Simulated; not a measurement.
# SiF, B3LYP: a self-consistent calculation at fixed positions

Program: an electronic-structure code (development build), plane waves with its own PAW datasets. The system is an isolated atom, molecule or cluster in a periodic box.

## Input

Lengths are in Å, energies in eV and positions fractional. Keys for the starting density, mixing and convergence are left out.

```yaml
crystal:
  lattice:
    - [9.148708, 0.0, 0.0]
    - [0.0, 9.148708, 0.0]
    - [0.0, 0.0, 9.148708]
  atoms:
    - { symbol: Si, position: [0.5, 0.5, 0.41842577], spin: 0.5 }
    - { symbol: F, position: [0.5, 0.5, 0.58157423], spin: 0.5 }
kpoints:
  mp_grid: { grid: [1, 1, 1], shift: [0, 0, 0] }
magnetization:
  spin_polarized: true
scf:
  occupations: { method: methfessel_paxton, width: 0.0284 }
hamiltonian:
  pseudopotentials: { kind: paw }
  xc: b3lyp
basis:
  ecutwfc: 420
```

## Result

- Free energy: -1448.8752 eV per cell, -724.4376 eV per atom (its zero depends on the PAW datasets)
- Valence electrons: 11
- Spin: collinear
- Total spin moment of the cell: about 1.0 μB

Electrons near each atom are the smooth valence density's integral over a sphere (radii in Å: Si 1.40, F 0.96). The spheres may overlap, only waves up to 11 Å⁻¹ are summed, and the values aren't ionic charges. The spin moments are the program's own, from other spheres that don't overlap.

| Atom | Electrons | Spin moment, μB |
|---|---|---|
| Si 1 | 4.64 | 0.06 |
| F 2 | 6.86 | 0.05 |

Long-wave Fourier components of the smooth valence density, as its integral over the cell times exp(-iG·r), in electrons:

| h k l | d, Å | Re | Im |
|---|---|---|---|
| 0 0 1 | 9.149 | -8.86 | 1.67 |
| 0 1 0 | 9.149 | -10.2 | 0.00 |
| 1 0 0 | 9.149 | -10.2 | 0.00 |
| 0 1 1 | 6.469 | 8.29 | -1.82 |
| 0 1 -1 | 6.469 | 8.29 | 1.82 |
| 1 0 1 | 6.469 | 8.29 | -1.83 |
| 1 0 -1 | 6.469 | 8.29 | 1.83 |
| 1 1 0 | 6.469 | 9.40 | 0.00 |
| 1 -1 0 | 6.469 | 9.74 | 0.00 |
| 1 1 1 | 5.282 | -7.67 | 2.03 |
| 1 1 -1 | 5.282 | -7.67 | -2.03 |
| 1 -1 1 | 5.282 | -7.91 | 1.85 |
| 1 -1 -1 | 5.282 | -7.91 | -1.85 |
| 0 0 2 | 4.574 | 4.18 | -3.48 |

This state isn't known to be the ground state.
